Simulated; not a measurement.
# H4F6Zr2, r2SCAN: a self-consistent calculation at fixed positions

Program: an electronic-structure code (development build), plane waves with its own PAW datasets. The cell is a known structure type with other elements put in, at an estimated volume, with no exact symmetry. It was generated, and needn't be a real material.

## Input

Lengths are in Å, energies in eV and positions fractional. Keys for the starting density, mixing and convergence are left out.

```yaml
crystal:
  lattice:
    - [2.60010616, 4.42609166, 0.00417781]
    - [2.72139252, -4.49873374, -0.00653827]
    - [2.04053448, -0.03376145, -4.91979991]
  atoms:
    - { symbol: H, position: [0.735676, 0.256818, 0.753336] }
    - { symbol: H, position: [0.267694, 0.73048, 0.256622] }
    - { symbol: F, position: [0.513904, 0.00067, 0.504465] }
    - { symbol: F, position: [0.9866, 0.498798, 0.002853] }
    - { symbol: Zr, position: [0.056073, 0.882968, 0.7651] }
    - { symbol: Zr, position: [0.909573, 0.060242, 0.261375] }
    - { symbol: F, position: [0.867817, 0.700031, 0.525619] }
    - { symbol: F, position: [0.34764, 0.123207, 0.962626] }
    - { symbol: F, position: [0.157985, 0.307683, 0.494336] }
    - { symbol: F, position: [0.675503, 0.838434, 0.025278] }
    - { symbol: H, position: [0.440666, 0.567894, 0.749481] }
    - { symbol: H, position: [0.570238, 0.419429, 0.274534] }
kpoints:
  mp_grid: { grid: [4, 4, 4], shift: [0.5, 0.5, 0.0] }
magnetization:
  spin_polarized: false
scf:
  occupations: { method: cold, width: 0.0561 }
  lower_state_search: "off"
hamiltonian:
  pseudopotentials: { kind: paw }
  xc: r2scan
basis:
  ecutwfc: 500
```

## Result

- Free energy: -13308.6360 eV per cell, -1109.0530 eV per atom (its zero depends on the PAW datasets)
- Energy extrapolated to zero smearing: -13308.6358 eV per cell
- Valence electrons: 70
- k-points at the start of the run: 32
- Spin: not polarised

Electrons near each atom are the smooth valence density's integral over a sphere (radii in Å: H 0.66, F 0.96, Zr 1.40). The spheres may overlap, only waves up to 11 Å⁻¹ are summed, and the values aren't ionic charges.

| Atom | Electrons |
|---|---|
| H 1 | 0.50 |
| H 2 | 0.52 |
| F 3 | 6.76 |
| F 4 | 6.77 |
| Zr 5 | 10.50 |
| Zr 6 | 10.17 |
| F 7 | 6.86 |
| F 8 | 6.73 |
| F 9 | 6.75 |
| F 10 | 6.79 |
| H 11 | 0.56 |
| H 12 | 0.54 |

Long-wave Fourier components of the smooth valence density, as its integral over the cell times exp(-iG·r), in electrons:

| h k l | d, Å | Re | Im |
|---|---|---|---|
| 0 0 1 | 4.919 | -0.08 | 1.35 |
| 1 -1 0 | 4.461 | 6.56 | -1.73 |
| 0 1 0 | 4.349 | 15.2 | 3.30 |
| 1 0 0 | 4.261 | 13.4 | 2.40 |
| 0 1 1 | 4.004 | -6.83 | 0.81 |
| 1 0 1 | 3.928 | 5.65 | 1.17 |
| 1 -1 -1 | 3.308 | -15.1 | -1.56 |
| 1 -1 1 | 3.301 | 10.5 | -2.80 |
| 0 1 -1 | 2.817 | 3.82 | 1.89 |
| 1 0 -1 | 2.795 | -5.90 | 0.19 |
| 1 1 1 | 2.639 | -1.29 | -3.48 |
| 1 -2 0 | 2.572 | -0.60 | -1.83 |
| 0 1 2 | 2.544 | 0.23 | 1.49 |
| 1 0 2 | 2.522 | -1.19 | -0.25 |

This state isn't known to be the ground state.
